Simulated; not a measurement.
# Ag3IS, a composed functional: a self-consistent calculation at fixed positions

Program: an electronic-structure code (development build), plane waves with its own PAW datasets. The cell is strained, with displaced atoms. It was generated, and needn't be a real material.

## Input

Lengths are in Å, energies in eV and positions fractional. Keys for the starting density, mixing and convergence are left out.

```yaml
crystal:
  lattice:
    - [4.844185, -0.000708, -0.000452]
    - [-0.000708, 4.845978, -0.000166]
    - [-0.000452, -0.000166, 4.842004]
  atoms:
    - { symbol: Ag, position: [0.534086, 0.375771, 0.055666] }
    - { symbol: Ag, position: [0.024134, 0.512811, 0.403614] }
    - { symbol: Ag, position: [0.38952, 0.00054, 0.536352] }
    - { symbol: I, position: [0.967977, 0.982508, 0.024105] }
    - { symbol: S, position: [0.528876, 0.53154, 0.549522] }
kpoints:
  mp_grid: { grid: [2, 2, 2], shift: [0, 0, 0] }
magnetization:
  spin_polarized: false
scf:
  occupations: { method: fermi_dirac, width: 0.0357 }
hamiltonian:
  pseudopotentials: { kind: paw }
  xc:
    exchange: pbe
    correlation: pbe
    exx: { coeff: 0.177, omega: 0.119 }
basis:
  ecutwfc: 420
```

## Result

The hybrid ran on the mesh above. Its free energy and density were then corrected to a 4×4×4 mesh, by adding the change that a PBE run showed between the two meshes.

- Free energy: -31197.9033 eV per cell, -6239.5807 eV per atom (its zero depends on the PAW datasets)
- Valence electrons: 80
- k-points at the start of the run: 8
- Spin: not polarised

Electrons near each atom are the smooth valence density's integral over a sphere (radii in Å: Ag 1.40, I 1.40, S 1.32). The spheres may overlap, only waves up to 11 Å⁻¹ are summed, and the values aren't ionic charges.

| Atom | Electrons |
|---|---|
| Ag 1 | 18.04 |
| Ag 2 | 18.04 |
| Ag 3 | 18.03 |
| I 4 | 15.11 |
| S 5 | 5.47 |

Long-wave Fourier components of the smooth valence density, as its integral over the cell times exp(-iG·r), in electrons:

| h k l | d, Å | Re | Im |
|---|---|---|---|
| 0 1 0 | 4.846 | -2.10 | -7.66 |
| 1 0 0 | 4.844 | -3.11 | -5.73 |
| 0 0 1 | 4.842 | -4.45 | -11.7 |
| 1 -1 0 | 3.426 | -2.42 | -18.3 |
| 1 1 0 | 3.425 | 1.27 | 4.02 |
| 0 1 -1 | 3.425 | 5.39 | -21.0 |
| 0 1 1 | 3.425 | 0.00 | 2.27 |
| 1 0 -1 | 3.425 | -1.64 | 22.9 |
| 1 0 1 | 3.424 | 2.32 | 6.55 |
| 1 -1 -1 | 2.797 | 33.2 | -3.61 |
| 1 -1 1 | 2.797 | 31.0 | -0.07 |
| 1 1 -1 | 2.797 | 28.8 | 14.5 |
| 1 1 1 | 2.796 | 41.2 | 15.3 |
| 0 2 0 | 2.423 | 30.5 | 9.98 |

This state isn't known to be the ground state.
